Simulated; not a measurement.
# H2Cd2Pb4, a composed functional: a self-consistent calculation at fixed positions

Program: an electronic-structure code (development build), plane waves with its own PAW datasets. The cell is a known structure type with other elements put in, at an estimated volume. It was generated, and needn't be a real material.

## Input

Lengths are in Å, energies in eV and positions fractional. Keys for the starting density, mixing and convergence are left out.

```yaml
crystal:
  lattice:
    - [0.0, 6.095228, 0.0]
    - [6.095228, 0.0, 0.0]
    - [3.047614, 3.047614, -5.717596]
  atoms:
    - { symbol: H, position: [0.5, 0.5, 0.0] }
    - { symbol: H, position: [0.25, 0.75, 0.5] }
    - { symbol: Cd, position: [0.0, 0.0, 0.0] }
    - { symbol: Cd, position: [0.75, 0.25, 0.5] }
    - { symbol: Pb, position: [0.375, 0.4089, 0.75] }
    - { symbol: Pb, position: [0.5911, 0.125, 0.25] }
    - { symbol: Pb, position: [0.875, 0.8411, 0.75] }
    - { symbol: Pb, position: [0.1589, 0.625, 0.25] }
kpoints:
  mp_grid: { grid: [2, 2, 2], shift: [0, 0, 0] }
magnetization:
  spin_polarized: false
scf:
  occupations: { method: fermi_dirac }
hamiltonian:
  pseudopotentials: { kind: paw }
  xc:
    exchange: hjs_pbesol
    correlation: pbesol
    exx: { coeff: 0.259, omega: 0.25 }
basis:
  ecutwfc: 420
```

## Result

The hybrid ran on the mesh above. Its free energy and density were then corrected to a 4×4×3 mesh, by adding the change that a PBEsol run showed between the two meshes.

- Free energy: -63637.1459 eV per cell, -7954.6432 eV per atom (its zero depends on the PAW datasets)
- Valence electrons: 98
- k-points at the start of the run: 4
- Spin: not polarised

Electrons near each atom are the smooth valence density's integral over a sphere (radii in Å: H 0.66, Cd 1.40, Pb 1.40). The spheres may overlap, only waves up to 11 Å⁻¹ are summed, and the values aren't ionic charges.

| Atom | Electrons |
|---|---|
| H 1 | 0.54 |
| H 2 | 0.54 |
| Cd 3 | 18.95 |
| Cd 4 | 18.95 |
| Pb 5 | 11.98 |
| Pb 6 | 11.99 |
| Pb 7 | 11.99 |
| Pb 8 | 11.98 |

Long-wave Fourier components of the smooth valence density, as its integral over the cell times exp(-iG·r), in electrons:

| h k l | d, Å | Re | Im |
|---|---|---|---|
| 0 1 0 | 5.379 | 13.2 | -13.2 |
| 0 1 1 | 5.379 | 13.2 | 13.2 |
| 1 0 0 | 5.379 | 13.2 | 13.2 |
| 1 0 1 | 5.379 | 13.2 | -13.2 |
| 1 1 0 | 3.442 | 30.7 | 33.1 |
| 1 1 2 | 3.442 | 30.7 | -33.1 |
| 1 -1 1 | 3.442 | 30.7 | 33.1 |
| 1 -1 -1 | 3.442 | 30.7 | -33.1 |
| 0 1 2 | 3.232 | 15.9 | -15.9 |
| 0 1 -1 | 3.232 | 15.9 | 15.9 |
| 1 0 2 | 3.232 | 15.9 | 15.9 |
| 1 0 -1 | 3.232 | 15.9 | -15.9 |
| 0 2 1 | 3.048 | -0.43 | 0.01 |
| 2 0 1 | 3.048 | -0.43 | 0.01 |

This state isn't known to be the ground state.
